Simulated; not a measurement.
# LuH2, r2SCAN: a self-consistent calculation at fixed positions

Program: an electronic-structure code (development build), plane waves with its own PAW datasets. The cell is a known structure type with other elements put in, then strained and with its atoms displaced. It was generated, and needn't be a real material.

## Input

Lengths are in Å, energies in eV and positions fractional. Keys for the starting density, mixing and convergence are left out.

```yaml
crystal:
  lattice:
    - [-0.146861, 2.408164, 2.469682]
    - [2.444371, -0.111095, 2.433917]
    - [2.44825, 2.376277, -0.114974]
  atoms:
    - { symbol: Lu, position: [0.987869, 0.999662, 0.016194] }
    - { symbol: H, position: [0.263182, 0.238131, 0.247802] }
    - { symbol: H, position: [0.749167, 0.758221, 0.761946] }
kpoints:
  mp_grid: { grid: [6, 6, 6], shift: [0.5, 0.0, 0.5] }
magnetization:
  spin_polarized: false
scf:
  occupations: { method: cold, width: 0.1449 }
  lower_state_search: "off"
hamiltonian:
  pseudopotentials: { kind: paw }
  xc: r2scan
basis:
  ecutwfc: 500
```

## Result

- Free energy: -14777.7401 eV per cell, -4925.9134 eV per atom (its zero depends on the PAW datasets)
- Energy extrapolated to zero smearing: -14777.7396 eV per cell
- Valence electrons: 27
- k-points at the start of the run: 108
- Spin: not polarised

Electrons near each atom are the smooth valence density's integral over a sphere (radii in Å: Lu 1.40, H 0.66). The spheres may overlap, only waves up to 11 Å⁻¹ are summed, and the values aren't ionic charges.

| Atom | Electrons |
|---|---|
| Lu 1 | 22.98 |
| H 2 | 0.73 |
| H 3 | 0.73 |

Long-wave Fourier components of the smooth valence density, as its integral over the cell times exp(-iG·r), in electrons:

| h k l | d, Å | Re | Im |
|---|---|---|---|
| 1 0 0 | 2.956 | 16.9 | 1.30 |
| 0 0 1 | 2.906 | 16.8 | -1.71 |
| 0 1 0 | 2.904 | 16.9 | 0.04 |
| 1 1 1 | 2.734 | 16.1 | -0.37 |
| 0 1 1 | 2.513 | 14.0 | -1.51 |
| 1 1 0 | 2.505 | 14.0 | 1.24 |
| 1 0 1 | 2.444 | 13.8 | -0.29 |
| 1 0 -1 | 1.831 | 12.1 | 2.01 |
| 1 -1 0 | 1.806 | 12.1 | 0.79 |
| 0 1 -1 | 1.780 | 11.8 | 1.18 |
| 1 2 1 | 1.722 | 11.3 | -0.26 |
| 2 1 1 | 1.720 | 11.3 | 0.48 |
| 1 1 2 | 1.702 | 11.1 | -1.36 |
| 1 -1 -1 | 1.558 | 9.08 | 1.59 |

This state isn't known to be the ground state.
